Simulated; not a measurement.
# Cr4S8Cd2, a composed functional: a self-consistent calculation at fixed positions

Program: an electronic-structure code (development build), plane waves with its own PAW datasets. The cell matches entry 1541138 of the Crystallography Open Database, at 0.970 times its volume per atom.

## Input

Lengths are in Å, energies in eV and positions fractional. Keys for the starting density, mixing and convergence are left out.

```yaml
crystal:
  lattice:
    - [0.0, 5.05778746, 5.05778746]
    - [5.05778746, 0.0, 5.05778746]
    - [5.05778746, 5.05778746, 0.0]
  atoms:
    - { symbol: Cr, position: [0.625, 0.625, 0.625] }
    - { symbol: Cr, position: [0.125, 0.625, 0.625] }
    - { symbol: Cr, position: [0.625, 0.625, 0.125] }
    - { symbol: Cr, position: [0.625, 0.125, 0.625] }
    - { symbol: S, position: [0.3893, 0.3893, 0.3893] }
    - { symbol: S, position: [0.4179, 0.8607, 0.8607] }
    - { symbol: S, position: [0.3893, 0.3893, 0.8321] }
    - { symbol: S, position: [0.8607, 0.4179, 0.8607] }
    - { symbol: S, position: [0.8321, 0.3893, 0.3893] }
    - { symbol: S, position: [0.8607, 0.8607, 0.8607] }
    - { symbol: S, position: [0.3893, 0.8321, 0.3893] }
    - { symbol: S, position: [0.8607, 0.8607, 0.4179] }
    - { symbol: Cd, position: [0.0, 0.0, 0.0] }
    - { symbol: Cd, position: [0.25, 0.25, 0.25] }
kpoints:
  mp_grid: { grid: [3, 3, 3], shift: [0.0, 0.0, 0.0] }
magnetization:
  spin_polarized: false
scf:
  occupations: { method: fermi_dirac }
  lower_state_search: "off"
hamiltonian:
  pseudopotentials: { kind: paw }
  xc:
    exchange: { pbe: { weight: 1.0, kappa: 0.848, mu: 0.1011 } }
    correlation: pbesol
basis:
  ecutwfc: 420
```

## Result

- Free energy: -36740.1776 eV per cell, -2624.2984 eV per atom (its zero depends on the PAW datasets)
- Energy extrapolated to zero smearing: -36739.7209 eV per cell
- Valence electrons: 144
- k-points at the start of the run: 4
- Spin: not polarised

Electrons near each atom are the smooth valence density's integral over a sphere (radii in Å: Cr 1.40, S 1.32, Cd 1.40). The spheres may overlap, only waves up to 11 Å⁻¹ are summed, and the values aren't ionic charges.

| Atom | Electrons |
|---|---|
| Cr 1 | 13.52 |
| Cr 2 | 13.52 |
| Cr 3 | 13.52 |
| Cr 4 | 13.52 |
| S 5 | 5.43 |
| S 6 | 5.43 |
| S 7 | 5.43 |
| S 8 | 5.43 |
| S 9 | 5.43 |
| S 10 | 5.43 |
| S 11 | 5.43 |
| S 12 | 5.43 |
| Cd 13 | 18.94 |
| Cd 14 | 18.94 |

Long-wave Fourier components of the smooth valence density, as its integral over the cell times exp(-iG·r), in electrons:

| h k l | d, Å | Re | Im |
|---|---|---|---|
| 0 0 1 | 5.840 | -3.43 | 3.43 |
| 0 1 0 | 5.840 | -3.43 | 3.43 |
| 1 0 0 | 5.840 | -3.43 | 3.43 |
| 1 1 1 | 5.840 | -3.43 | -3.43 |
| 0 1 -1 | 3.576 | 30.5 | 0.00 |
| 1 0 -1 | 3.576 | 30.5 | 0.00 |
| 1 1 2 | 3.576 | 30.5 | 0.00 |
| 1 2 1 | 3.576 | 30.5 | 0.00 |
| 1 -1 0 | 3.576 | 30.5 | 0.00 |
| 2 1 1 | 3.576 | 30.5 | 0.00 |
| 0 1 2 | 3.050 | 26.2 | 26.2 |
| 0 2 1 | 3.050 | 26.2 | 26.2 |
| 1 0 2 | 3.050 | 26.2 | 26.2 |
| 1 1 -1 | 3.050 | 26.2 | -26.2 |

This state isn't known to be the ground state.
